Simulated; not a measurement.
# Ge4Zn4P8, r2SCAN: a self-consistent calculation at fixed positions

Program: an electronic-structure code (development build), plane waves with its own PAW datasets. The cell is a slab in vacuum. It was generated, and needn't be a real material.

## Input

Lengths are in Å, energies in eV and positions fractional. Keys for the starting density, mixing and convergence are left out.

```yaml
crystal:
  lattice:
    - [6.365427, 0.0, 0.0]
    - [-2.103666, -4.815521, 0.0]
    - [0.0, 0.0, 25.87091496]
  atoms:
    - { symbol: Ge, position: [0.166575, 0.583554, 0.40213014] }
    - { symbol: Ge, position: [0.602911, 0.813361, 0.57946717] }
    - { symbol: Ge, position: [0.56524, 0.281962, 0.34598134] }
    - { symbol: Ge, position: [0.000376, 0.529428, 0.53593701] }
    - { symbol: Zn, position: [0.394378, 0.204281, 0.49066755] }
    - { symbol: Zn, position: [0.800519, 0.400253, 0.67144571] }
    - { symbol: Zn, position: [0.769658, 0.878015, 0.44055734] }
    - { symbol: Zn, position: [0.190957, 0.103738, 0.62588169] }
    - { symbol: P, position: [0.867836, 0.210433, 0.37480961] }
    - { symbol: P, position: [0.276505, 0.399988, 0.55705464] }
    - { symbol: P, position: [0.470701, 0.506622, 0.41956485] }
    - { symbol: P, position: [0.881968, 0.68664, 0.59829042] }
    - { symbol: P, position: [0.086426, 0.769097, 0.47026675] }
    - { symbol: P, position: [0.497328, 0.020785, 0.65592824] }
    - { symbol: P, position: [0.27919, 0.897021, 0.32855429] }
    - { symbol: P, position: [0.697965, 0.103215, 0.51278807] }
kpoints:
  mp_grid: { grid: [3, 4, 1], shift: [0.5, 0.5, 0.0] }
magnetization:
  spin_polarized: false
scf:
  occupations: { method: fermi_dirac }
  lower_state_search: "off"
hamiltonian:
  pseudopotentials: { kind: paw }
  xc: r2scan
efield:
  axis: 3
  dipole_correction: true
basis:
  ecutwfc: 500
```

## Result

- Free energy: -36583.5408 eV per cell, -2286.4713 eV per atom (its zero depends on the PAW datasets)
- Energy extrapolated to zero smearing: -36583.4481 eV per cell
- Valence electrons: 144
- k-points at the start of the run: 6
- Spin: not polarised

Electrons near each atom are the smooth valence density's integral over a sphere (radii in Å: Ge 1.40, Zn 1.40, P 1.39). The spheres may overlap, only waves up to 11 Å⁻¹ are summed, and the values aren't ionic charges.

| Atom | Electrons |
|---|---|
| Ge 1 | 13.52 |
| Ge 2 | 13.33 |
| Ge 3 | 13.17 |
| Ge 4 | 13.85 |
| Zn 5 | 11.70 |
| Zn 6 | 11.26 |
| Zn 7 | 11.70 |
| Zn 8 | 11.42 |
| P 9 | 4.64 |
| P 10 | 4.85 |
| P 11 | 4.87 |
| P 12 | 5.07 |
| P 13 | 5.11 |
| P 14 | 4.55 |
| P 15 | 4.41 |
| P 16 | 4.83 |

Long-wave Fourier components of the smooth valence density, as its integral over the cell times exp(-iG·r), in electrons:

| h k l | d, Å | Re | Im |
|---|---|---|---|
| 0 0 1 | 25.871 | -113 | 2.12 |
| 0 0 2 | 12.935 | 45.2 | -2.26 |
| 0 0 3 | 8.624 | 11.2 | 0.91 |
| 0 0 4 | 6.468 | -26.4 | -0.47 |
| 1 0 0 | 5.833 | -4.25 | 4.50 |
| 1 0 1 | 5.690 | -5.15 | 5.87 |
| 1 0 -1 | 5.690 | 7.55 | -8.80 |
| 1 0 2 | 5.317 | 10.3 | -10.8 |
| 1 0 -2 | 5.317 | -1.01 | 2.88 |
| 0 0 5 | 5.174 | 10.2 | 2.36 |
| 1 0 3 | 4.832 | -6.67 | 3.58 |
| 1 0 -3 | 4.832 | -7.14 | 6.19 |
| 0 1 0 | 4.816 | -6.58 | -6.47 |
| 1 -1 0 | 4.767 | -14.2 | -11.8 |

This state isn't known to be the ground state.
